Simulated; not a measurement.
# Bi4MnS7, PBE: a self-consistent calculation at fixed positions

Program: an electronic-structure code (development build), plane waves with its own PAW datasets. The cell matches entry 4508260 of the Crystallography Open Database, at 1.002 times its volume per atom.

## Input

Lengths are in Å, energies in eV and positions fractional. Keys for the starting density, mixing and convergence are left out.

```yaml
crystal:
  lattice:
    - [0.0, 3.973178, 0.0]
    - [6.46317, -1.986589, 0.0]
    - [3.015602, 0.0, -11.450019]
  atoms:
    - { symbol: Bi, position: [0.12159, 0.24318, 0.07234] }
    - { symbol: Bi, position: [0.87841, 0.75682, 0.92766] }
    - { symbol: Bi, position: [0.3212, 0.6424, 0.33743] }
    - { symbol: Bi, position: [0.6788, 0.3576, 0.66257] }
    - { symbol: Mn, position: [0.0, 0.0, 0.5] }
    - { symbol: S, position: [0.969, 0.938, 0.3005] }
    - { symbol: S, position: [0.031, 0.062, 0.6995] }
    - { symbol: S, position: [0.2574, 0.5148, 0.8559] }
    - { symbol: S, position: [0.7426, 0.4852, 0.1441] }
    - { symbol: S, position: [0.351, 0.702, 0.5473] }
    - { symbol: S, position: [0.649, 0.298, 0.4527] }
    - { symbol: S, position: [0.5, 0.0, 0.0] }
kpoints:
  mp_grid: { grid: [5, 3, 2], shift: [0.5, 0.0, 0.5] }
magnetization:
  spin_polarized: false
scf:
  occupations: { method: fermi_dirac }
  lower_state_search: "off"
hamiltonian:
  pseudopotentials: { kind: paw }
  xc: pbe
basis:
  ecutwfc: 420
```

## Result

- Free energy: -59801.7574 eV per cell, -4983.4798 eV per atom (its zero depends on the PAW datasets)
- Energy extrapolated to zero smearing: -59801.6116 eV per cell
- Valence electrons: 117
- k-points at the start of the run: 15
- Spin: not polarised

Electrons near each atom are the smooth valence density's integral over a sphere (radii in Å: Bi 1.40, Mn 1.40, S 1.32). The spheres may overlap, only waves up to 11 Å⁻¹ are summed, and the values aren't ionic charges.

| Atom | Electrons |
|---|---|
| Bi 1 | 12.66 |
| Bi 2 | 12.66 |
| Bi 3 | 12.64 |
| Bi 4 | 12.64 |
| Mn 5 | 14.04 |
| S 6 | 5.28 |
| S 7 | 5.28 |
| S 8 | 5.25 |
| S 9 | 5.25 |
| S 10 | 5.23 |
| S 11 | 5.23 |
| S 12 | 5.29 |

Long-wave Fourier components of the smooth valence density, as its integral over the cell times exp(-iG·r), in electrons:

| h k l | d, Å | Re | Im |
|---|---|---|---|
| 0 0 1 | 11.450 | -5.57 | 0.00 |
| 0 1 0 | 6.250 | 0.34 | 0.00 |
| 0 1 1 | 6.189 | 0.08 | 0.00 |
| 0 0 2 | 5.725 | 20.0 | 0.00 |
| 0 1 -1 | 4.979 | -10.9 | 0.00 |
| 0 1 2 | 4.887 | -13.8 | 0.00 |
| 0 0 3 | 3.817 | 9.87 | 0.00 |
| 1 0 0 | 3.787 | 16.1 | 0.00 |
| 1 -1 0 | 3.787 | 16.1 | 0.00 |
| 0 1 -2 | 3.770 | 42.7 | 0.00 |
| 0 1 3 | 3.704 | -31.0 | 0.00 |
| 1 0 1 | 3.681 | -8.76 | 0.00 |
| 1 -1 -1 | 3.681 | -8.76 | 0.00 |
| 1 0 -1 | 3.515 | 14.2 | 0.00 |

This state isn't known to be the ground state.
